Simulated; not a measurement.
# Cd2As2Ca, PBE: a self-consistent calculation at fixed positions

Program: an electronic-structure code (development build), plane waves with its own PAW datasets. The cell is a known structure type with other elements put in, at an estimated volume. It was generated, and needn't be a real material.

## Input

Lengths are in Å, energies in eV and positions fractional. Keys for the starting density, mixing and convergence are left out.

```yaml
crystal:
  lattice:
    - [2.236725, 3.874119, 0.0]
    - [-2.236725, 3.874119, 0.0]
    - [0.0, 0.0, 7.31013]
  atoms:
    - { symbol: Cd, position: [0.3333, 0.3334, 0.6297] }
    - { symbol: Cd, position: [0.6667, 0.6666, 0.3703] }
    - { symbol: As, position: [0.3333, 0.3334, 0.2387] }
    - { symbol: As, position: [0.6667, 0.6666, 0.7613] }
    - { symbol: Ca, position: [0.0, 0.0, 0.0] }
kpoints:
  mp_grid: { grid: [5, 5, 3], shift: [0.0, 0.0, 0.0] }
magnetization:
  spin_polarized: false
scf:
  occupations: { method: fermi_dirac }
  lower_state_search: "off"
hamiltonian:
  pseudopotentials: { kind: paw }
  xc: pbe
basis:
  ecutwfc: 420
```

## Result

- Free energy: -28040.9938 eV per cell, -5608.1988 eV per atom (its zero depends on the PAW datasets)
- Energy extrapolated to zero smearing: -28040.9904 eV per cell
- Valence electrons: 80
- k-points at the start of the run: 24
- Spin: not polarised

Electrons near each atom are the smooth valence density's integral over a sphere (radii in Å: Cd 1.40, As 1.40, Ca 1.40). The spheres may overlap, only waves up to 11 Å⁻¹ are summed, and the values aren't ionic charges.

| Atom | Electrons |
|---|---|
| Cd 1 | 18.71 |
| Cd 2 | 18.71 |
| As 3 | 14.08 |
| As 4 | 14.08 |
| Ca 5 | 8.38 |

Long-wave Fourier components of the smooth valence density, as its integral over the cell times exp(-iG·r), in electrons:

| h k l | d, Å | Re | Im |
|---|---|---|---|
| 0 0 1 | 7.310 | -14.6 | 0.00 |
| 0 1 0 | 3.874 | -20.5 | 0.00 |
| 1 0 0 | 3.874 | -20.5 | 0.00 |
| 1 1 0 | 3.874 | -20.5 | 0.00 |
| 0 0 2 | 3.655 | -17.8 | 0.00 |
| 0 1 1 | 3.423 | 14.8 | 0.00 |
| 0 1 -1 | 3.423 | 15.9 | 0.00 |
| 1 0 1 | 3.423 | 14.8 | 0.00 |
| 1 0 -1 | 3.423 | 15.9 | 0.00 |
| 1 1 1 | 3.423 | 15.9 | 0.00 |
| 1 1 -1 | 3.423 | 14.8 | 0.00 |
| 0 1 2 | 2.659 | -8.65 | 0.00 |
| 0 1 -2 | 2.659 | 38.4 | 0.00 |
| 1 0 2 | 2.659 | -8.67 | 0.00 |

This state isn't known to be the ground state.
